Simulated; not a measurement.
# VSc, PBE: a self-consistent calculation at fixed positions

Program: an electronic-structure code (development build), plane waves with its own PAW datasets. The cell is a crystal's, with a point defect. It was generated, and needn't be a real material.

## Input

Lengths are in Å, energies in eV and positions fractional. Keys for the starting density, mixing and convergence are left out.

```yaml
crystal:
  lattice:
    - [3.27655, -0.049555, 0.019644]
    - [-0.049555, 3.231832, 0.033287]
    - [0.019644, 0.033287, 3.381647]
  atoms:
    - { symbol: V, position: [0.563359, 0.539441, 0.476055] }
    - { symbol: Sc, position: [0.949817, 0.046328, 0.943308] }
kpoints:
  mp_grid: { grid: [6, 6, 5], shift: [0.5, 0.0, 0.5] }
magnetization:
  spin_polarized: false
scf:
  occupations: { method: cold, width: 0.0219 }
  lower_state_search: "off"
hamiltonian:
  pseudopotentials: { kind: paw }
  xc: pbe
basis:
  ecutwfc: 420
```

## Result

- Free energy: -5046.8772 eV per cell, -2523.4386 eV per atom (its zero depends on the PAW datasets)
- Energy extrapolated to zero smearing: -5046.8772 eV per cell
- Valence electrons: 24
- k-points at the start of the run: 90
- Spin: not polarised

Electrons near each atom are the smooth valence density's integral over a sphere (radii in Å: V 1.40, Sc 1.40). The spheres may overlap, only waves up to 11 Å⁻¹ are summed, and the values aren't ionic charges.

| Atom | Electrons |
|---|---|
| V 1 | 12.12 |
| Sc 2 | 9.85 |

Long-wave Fourier components of the smooth valence density, as its integral over the cell times exp(-iG·r), in electrons:

| h k l | d, Å | Re | Im |
|---|---|---|---|
| 0 0 1 | 3.381 | -2.38 | 1.10 |
| 1 0 0 | 3.275 | -1.67 | 5.60 |
| 0 1 0 | 3.230 | -2.03 | 0.21 |
| 1 0 1 | 2.367 | 10.5 | 1.44 |
| 0 1 1 | 2.360 | 11.7 | -0.34 |
| 1 0 -1 | 2.338 | 10.7 | -3.71 |
| 1 -1 0 | 2.336 | 10.7 | 1.82 |
| 0 1 -1 | 2.312 | 9.99 | -5.51 |
| 1 1 0 | 2.265 | 9.99 | -3.81 |
| 1 -1 -1 | 1.927 | -1.43 | 2.55 |
| 1 -1 1 | 1.916 | -3.17 | 3.12 |
| 1 1 1 | 1.902 | -1.17 | 3.91 |
| 1 1 -1 | 1.863 | -0.17 | 2.52 |
| 0 0 2 | 1.690 | 6.80 | 3.42 |

This state isn't known to be the ground state.
